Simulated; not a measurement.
# S4Gd2K2, r2SCAN: a self-consistent calculation at fixed positions

Program: an electronic-structure code (development build), plane waves with its own PAW datasets. The cell is a crystal's, with a point defect. It was generated, and needn't be a real material.

## Input

Lengths are in Å, energies in eV and positions fractional. Keys for the starting density, mixing and convergence are left out.

```yaml
crystal:
  lattice:
    - [6.161128, 3.595566, -0.032172]
    - [-2.026823, 3.548997, 0.035069]
    - [1.993427, 1.236325, 7.38971]
  atoms:
    - { symbol: S, position: [0.206406, 0.52213, 0.704341] }
    - { symbol: S, position: [0.799824, 0.987357, 0.686311] }
    - { symbol: S, position: [0.20318, 0.928549, 0.340165] }
    - { symbol: S, position: [0.746632, 0.41273, 0.247053] }
    - { symbol: Gd, position: [0.985401, 0.540908, 0.526305] }
    - { symbol: K, position: [0.485704, 0.058789, 0.544742] }
    - { symbol: Gd, position: [0.963452, 0.989297, 0.013406] }
    - { symbol: K, position: [0.483037, 0.532071, 0.990727] }
kpoints:
  mp_grid: { grid: [3, 5, 3], shift: [0.0, 0.0, 0.0] }
magnetization:
  spin_polarized: false
scf:
  occupations: { method: fermi_dirac }
  lower_state_search: standard
hamiltonian:
  pseudopotentials: { kind: paw }
  xc: r2scan
total_charge: -1
basis:
  ecutwfc: 500
```

## Result

- Free energy: -25390.0707 eV per cell, -3173.7588 eV per atom (its zero depends on the PAW datasets)
- Energy extrapolated to zero smearing: -25389.9253 eV per cell
- Valence electrons: 79
- k-points at the start of the run: 23
- Spin: not polarised

Electrons near each atom are the smooth valence density's integral over a sphere (radii in Å: S 1.32, Gd 1.40, K 1.40). The spheres may overlap, only waves up to 11 Å⁻¹ are summed, and the values aren't ionic charges.

| Atom | Electrons |
|---|---|
| S 1 | 5.52 |
| S 2 | 5.58 |
| S 3 | 5.48 |
| S 4 | 5.39 |
| Gd 5 | 16.26 |
| K 6 | 8.00 |
| Gd 7 | 15.80 |
| K 8 | 7.85 |

Long-wave Fourier components of the smooth valence density, as its integral over the cell times exp(-iG·r), in electrons:

| h k l | d, Å | Re | Im |
|---|---|---|---|
| 0 0 1 | 7.399 | -6.19 | 4.08 |
| 1 0 0 | 6.809 | 20.1 | 3.66 |
| 1 0 1 | 5.976 | -0.70 | 4.61 |
| 1 0 -1 | 4.400 | -3.14 | 3.33 |
| 0 1 0 | 4.086 | 0.31 | 3.72 |
| 1 0 2 | 3.754 | 15.2 | -2.74 |
| 0 0 2 | 3.700 | 23.5 | -10.0 |
| 0 1 1 | 3.603 | 9.10 | -1.71 |
| 0 1 -1 | 3.551 | 11.5 | 1.37 |
| 2 0 1 | 3.516 | 0.52 | 7.45 |
| 1 1 0 | 3.510 | 4.38 | 7.87 |
| 1 -1 0 | 3.498 | -1.49 | -2.93 |
| 2 0 0 | 3.405 | 21.4 | 7.73 |
| 1 1 1 | 3.401 | 20.5 | -8.91 |

This state isn't known to be the ground state.
